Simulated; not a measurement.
# Co2F6, PBE: a self-consistent calculation at fixed positions

Program: an electronic-structure code (development build), plane waves with its own PAW datasets. The cell is a known structure type with other elements put in, at an estimated volume. It was generated, and needn't be a real material.

## Input

Lengths are in Å, energies in eV and positions fractional. Keys for the starting density, mixing and convergence are left out.

```yaml
crystal:
  lattice:
    - [0.0, 3.73857749, 3.73857749]
    - [3.73857749, 0.0, 3.73857749]
    - [3.73857749, 3.73857749, 0.0]
  atoms:
    - { symbol: Co, position: [0.0, 0.0, 0.0], spin: 4.0 }
    - { symbol: Co, position: [0.5, 0.5, 0.5], spin: -4.0 }
    - { symbol: F, position: [0.75, 0.25, 0.25] }
    - { symbol: F, position: [0.25, 0.75, 0.75] }
    - { symbol: F, position: [0.25, 0.75, 0.25] }
    - { symbol: F, position: [0.75, 0.25, 0.75] }
    - { symbol: F, position: [0.25, 0.25, 0.75] }
    - { symbol: F, position: [0.75, 0.75, 0.25] }
kpoints:
  mp_grid: { grid: [4, 4, 4], shift: [0.0, 0.0, 0.0] }
magnetization:
  spin_polarized: true
scf:
  occupations: { method: fermi_dirac, width: 0.0235 }
hamiltonian:
  pseudopotentials: { kind: paw }
  xc: pbe
basis:
  ecutwfc: 420
```

## Result

- Free energy: -15099.5303 eV per cell, -1887.4413 eV per atom (its zero depends on the PAW datasets)
- Energy extrapolated to zero smearing: -15099.5286 eV per cell
- Valence electrons: 76
- k-points at the start of the run: 36 (the crystal's symmetry wasn't imposed)
- Spin: collinear
- Total spin moment of the cell: about 0.0 μB

Electrons near each atom are the smooth valence density's integral over a sphere (radii in Å: Co 1.39, F 0.96). The spheres may overlap, only waves up to 11 Å⁻¹ are summed, and the values aren't ionic charges. The spin moments are the program's own, from other spheres that don't overlap.

| Atom | Electrons | Spin moment, μB |
|---|---|---|
| Co 1 | 17.59 | 2.77 |
| Co 2 | 17.59 | -2.77 |
| F 3 | 6.74 | 0.03 |
| F 4 | 6.74 | 0.03 |
| F 5 | 6.74 | 0.00 |
| F 6 | 6.74 | 0.00 |
| F 7 | 6.74 | -0.03 |
| F 8 | 6.74 | -0.03 |

Long-wave Fourier components of the smooth valence density, as the integral over the cell of the density times exp(-iG·r), in electrons:

| h k l | d, Å | Re | Im |
|---|---|---|---|
| 0 0 1 | 4.317 | 0.02 | 0.00 |
| 1 0 0 | 4.317 | -0.02 | 0.00 |
| 0 1 1 | 3.739 | 38.7 | 0.00 |
| 1 0 1 | 3.739 | 38.7 | 0.00 |
| 1 1 0 | 3.739 | 38.7 | 0.00 |
| 0 1 -1 | 2.644 | 12.7 | 0.00 |
| 1 0 -1 | 2.644 | 12.8 | 0.00 |
| 1 1 2 | 2.644 | 12.9 | 0.00 |
| 1 2 1 | 2.644 | 12.8 | 0.00 |
| 1 -1 0 | 2.644 | 12.7 | 0.00 |
| 2 1 1 | 2.644 | 12.9 | 0.00 |
| 0 1 2 | 2.254 | 0.10 | 0.00 |
| 0 2 1 | 2.254 | 0.03 | 0.00 |
| 1 0 2 | 2.254 | 0.08 | 0.00 |

This state isn't known to be the ground state.
